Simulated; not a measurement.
# CsH, PBE: a self-consistent calculation at fixed positions

Program: an electronic-structure code (development build), plane waves with its own PAW datasets. The cell matches entry 9008622 of the Crystallography Open Database, at 1.022 times its volume per atom.

## Input

Lengths are in Å, energies in eV and positions fractional. Keys for the starting density, mixing and convergence are left out.

```yaml
crystal:
  lattice:
    - [0.0, 3.211405, 3.211405]
    - [3.211405, 0.0, 3.211405]
    - [3.211405, 3.211405, 0.0]
  atoms:
    - { symbol: Cs, position: [0.0, 0.0, 0.0] }
    - { symbol: H, position: [0.5, 0.5, 0.5] }
kpoints:
  mp_grid: { grid: [5, 5, 5], shift: [0.0, 0.0, 0.0] }
magnetization:
  spin_polarized: false
scf:
  occupations: { method: fermi_dirac, width: 0.0152 }
  lower_state_search: "off"
hamiltonian:
  pseudopotentials: { kind: paw }
  xc: pbe
basis:
  ecutwfc: 420
```

## Result

- Free energy: -5686.9576 eV per cell, -2843.4788 eV per atom (its zero depends on the PAW datasets)
- Energy extrapolated to zero smearing: -5686.9576 eV per cell
- Valence electrons: 10
- k-points at the start of the run: 10
- Spin: not polarised

Electrons near each atom are the smooth valence density's integral over a sphere (radii in Å: Cs 1.40, H 0.66). The spheres may overlap, only waves up to 11 Å⁻¹ are summed, and the values aren't ionic charges.

| Atom | Electrons |
|---|---|
| Cs 1 | 6.69 |
| H 2 | 0.59 |

Long-wave Fourier components of the smooth valence density, as its integral over the cell times exp(-iG·r), in electrons:

| h k l | d, Å | Re | Im |
|---|---|---|---|
| 0 0 1 | 3.708 | 3.25 | 0.00 |
| 0 1 0 | 3.708 | 3.25 | 0.00 |
| 1 0 0 | 3.708 | 3.25 | 0.00 |
| 1 1 1 | 3.708 | 3.25 | 0.00 |
| 0 1 1 | 3.211 | 4.36 | 0.00 |
| 1 0 1 | 3.211 | 4.36 | 0.00 |
| 1 1 0 | 3.211 | 4.36 | 0.00 |
| 0 1 -1 | 2.271 | 1.83 | 0.00 |
| 1 0 -1 | 2.271 | 1.83 | 0.00 |
| 1 1 2 | 2.271 | 1.83 | 0.00 |
| 1 2 1 | 2.271 | 1.83 | 0.00 |
| 1 -1 0 | 2.271 | 1.83 | 0.00 |
| 2 1 1 | 2.271 | 1.83 | 0.00 |
| 0 1 2 | 1.937 | 0.08 | 0.00 |

This state isn't known to be the ground state.
